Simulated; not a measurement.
# Rh2O6Ca2, r2SCAN +U: a self-consistent calculation at fixed positions

Program: an electronic-structure code (development build), plane waves with its own PAW datasets. The cell is a known structure type with other elements put in, at an estimated volume. It was generated, and needn't be a real material.

## Input

Lengths are in Å, energies in eV and positions fractional. Keys for the starting density, mixing and convergence are left out.

```yaml
crystal:
  lattice:
    - [0.0, 3.93994663, 3.93994663]
    - [3.93994663, 0.0, 3.93994663]
    - [3.93994663, 3.93994663, 0.0]
  atoms:
    - { symbol: Rh, position: [0.0, 0.0, 0.0], spin: 5.0 }
    - { symbol: Rh, position: [0.5, 0.5, 0.5], spin: 5.0 }
    - { symbol: O, position: [0.75, 0.25, 0.25] }
    - { symbol: O, position: [0.25, 0.75, 0.75] }
    - { symbol: O, position: [0.25, 0.75, 0.25] }
    - { symbol: O, position: [0.75, 0.25, 0.75] }
    - { symbol: O, position: [0.25, 0.25, 0.75] }
    - { symbol: O, position: [0.75, 0.75, 0.25] }
    - { symbol: Ca, position: [0.25, 0.25, 0.25] }
    - { symbol: Ca, position: [0.75, 0.75, 0.75] }
kpoints:
  mp_grid: { grid: [4, 4, 4], shift: [0.0, 0.0, 0.0] }
magnetization:
  spin_polarized: true
scf:
  occupations: { method: fermi_dirac }
hamiltonian:
  pseudopotentials: { kind: paw }
  xc: r2scan
  hubbard:
    projectors: all-electron-ortho-atomic
    sites: [{ species: Rh, l: d, u_eff: 1.99 }]
basis:
  ecutwfc: 500
```

## Result

- Free energy: -19883.4770 eV per cell, -1988.3477 eV per atom (its zero depends on the PAW datasets)
- Energy extrapolated to zero smearing: -19883.3820 eV per cell
- Valence electrons: 90
- k-points at the start of the run: 8
- Spin: collinear
- Total spin moment of the cell: about 2.3 μB

Electrons near each atom are the smooth valence density's integral over a sphere (radii in Å: Rh 1.40, O 0.95, Ca 1.40). The spheres may overlap, only waves up to 11 Å⁻¹ are summed, and the values aren't ionic charges. The spin moments are the program's own, from other spheres that don't overlap.

| Atom | Electrons | Spin moment, μB |
|---|---|---|
| Rh 1 | 16.91 | 0.60 |
| Rh 2 | 16.91 | 0.60 |
| O 3 | 5.71 | 0.13 |
| O 4 | 5.71 | 0.13 |
| O 5 | 5.71 | 0.13 |
| O 6 | 5.71 | 0.13 |
| O 7 | 5.71 | 0.13 |
| O 8 | 5.71 | 0.13 |
| Ca 9 | 8.26 | 0.00 |
| Ca 10 | 8.26 | 0.00 |

Long-wave Fourier components of the smooth valence density, as the integral over the cell of the density times exp(-iG·r), in electrons:

| h k l | d, Å | Re | Im |
|---|---|---|---|
| 0 1 1 | 3.940 | 21.8 | 0.00 |
| 1 0 1 | 3.940 | 21.8 | 0.00 |
| 1 1 0 | 3.940 | 21.8 | 0.00 |
| 0 1 -1 | 2.786 | 21.5 | 0.00 |
| 1 0 -1 | 2.786 | 21.5 | 0.00 |
| 1 1 2 | 2.786 | 21.5 | 0.00 |
| 1 -1 0 | 2.786 | 21.5 | 0.00 |
| 1 2 1 | 2.786 | 21.5 | 0.00 |
| 2 1 1 | 2.786 | 21.5 | 0.00 |
| 0 0 2 | 2.275 | -13.8 | 0.00 |
| 0 2 0 | 2.275 | -13.8 | 0.00 |
| 2 0 0 | 2.275 | -13.8 | 0.00 |
| 2 2 2 | 2.275 | -13.8 | 0.00 |
| 0 2 2 | 1.970 | 37.5 | 0.00 |

This state isn't known to be the ground state.
